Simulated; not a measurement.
# Tl2Au6Rb4, PBE with spin-orbit coupling: a self-consistent calculation at fixed positions

Program: an electronic-structure code (development build), plane waves with its own PAW datasets. The cell is strained, with displaced atoms. It was generated, and needn't be a real material.

## Input

Lengths are in Å, energies in eV and positions fractional. Keys for the starting density, mixing and convergence are left out.

```yaml
crystal:
  lattice:
    - [5.717186, -0.0116, 0.02042]
    - [-0.013818, 6.622687, -0.069637]
    - [0.032632, -0.093428, 9.013566]
  atoms:
    - { symbol: Tl, position: [0.221589, 0.51363, 0.610744] }
    - { symbol: Tl, position: [0.779947, 0.52926, 0.384571] }
    - { symbol: Au, position: [0.225762, 0.208091, 0.804908] }
    - { symbol: Au, position: [0.252548, 0.835146, 0.784472] }
    - { symbol: Au, position: [0.814156, 0.777795, 0.231498] }
    - { symbol: Au, position: [0.770021, 0.209922, 0.167535] }
    - { symbol: Au, position: [0.975735, 0.045137, 0.015772] }
    - { symbol: Au, position: [0.50533, 0.026086, 0.986297] }
    - { symbol: Rb, position: [0.240707, 0.959349, 0.355746] }
    - { symbol: Rb, position: [0.697947, 0.942861, 0.624341] }
    - { symbol: Rb, position: [0.264029, 0.509832, 0.15867] }
    - { symbol: Rb, position: [0.730396, 0.474998, 0.85123] }
kpoints:
  mp_grid: { grid: [3, 3, 2], shift: [0.5, 0.0, 0.0] }
magnetization:
  noncollinear: true
  spin_orbit: true
scf:
  occupations: { method: fermi_dirac, width: 0.0982 }
hamiltonian:
  pseudopotentials: { kind: paw_fr }
  xc: pbe
basis:
  ecutwfc: 420
```

## Result

- Free energy: -115147.9364 eV per cell, -9595.6614 eV per atom (its zero depends on the PAW datasets)
- Energy extrapolated to zero smearing: -115147.8996 eV per cell
- Valence electrons: 176
- k-points at the start of the run: 10
- Spin: spinor wavefunctions, with every site's spin moment under 0.01 μB

Electrons near each atom are the smooth valence density's integral over a sphere (radii in Å: Tl 1.40, Au 1.40, Rb 1.40). The spheres may overlap, only waves up to 11 Å⁻¹ are summed, and the values aren't ionic charges.

| Atom | Electrons |
|---|---|
| Tl 1 | 11.40 |
| Tl 2 | 11.78 |
| Au 3 | 18.05 |
| Au 4 | 18.03 |
| Au 5 | 18.24 |
| Au 6 | 18.52 |
| Au 7 | 18.50 |
| Au 8 | 18.00 |
| Rb 9 | 7.50 |
| Rb 10 | 7.50 |
| Rb 11 | 7.49 |
| Rb 12 | 7.48 |

Long-wave Fourier components of the smooth valence density, as its integral over the cell times exp(-iG·r), in electrons:

| h k l | d, Å | Re | Im |
|---|---|---|---|
| 0 0 1 | 9.012 | 36.9 | -0.42 |
| 0 1 0 | 6.622 | 30.7 | -2.35 |
| 1 0 0 | 5.717 | 11.2 | 1.38 |
| 0 1 -1 | 5.390 | 32.0 | -26.0 |
| 0 1 1 | 5.284 | 41.0 | -15.2 |
| 1 0 1 | 4.843 | 50.9 | -6.90 |
| 1 0 -1 | 4.812 | -51.0 | 14.4 |
| 0 0 2 | 4.506 | -21.0 | -0.74 |
| 1 -1 0 | 4.336 | -2.27 | -2.82 |
| 1 1 0 | 4.319 | -2.15 | -3.08 |
| 1 -1 1 | 3.937 | -1.80 | -0.78 |
| 1 1 -1 | 3.907 | -2.43 | 3.64 |
| 1 1 1 | 3.882 | 21.6 | -6.40 |
| 1 -1 -1 | 3.878 | -1.75 | 7.70 |

This state isn't known to be the ground state.
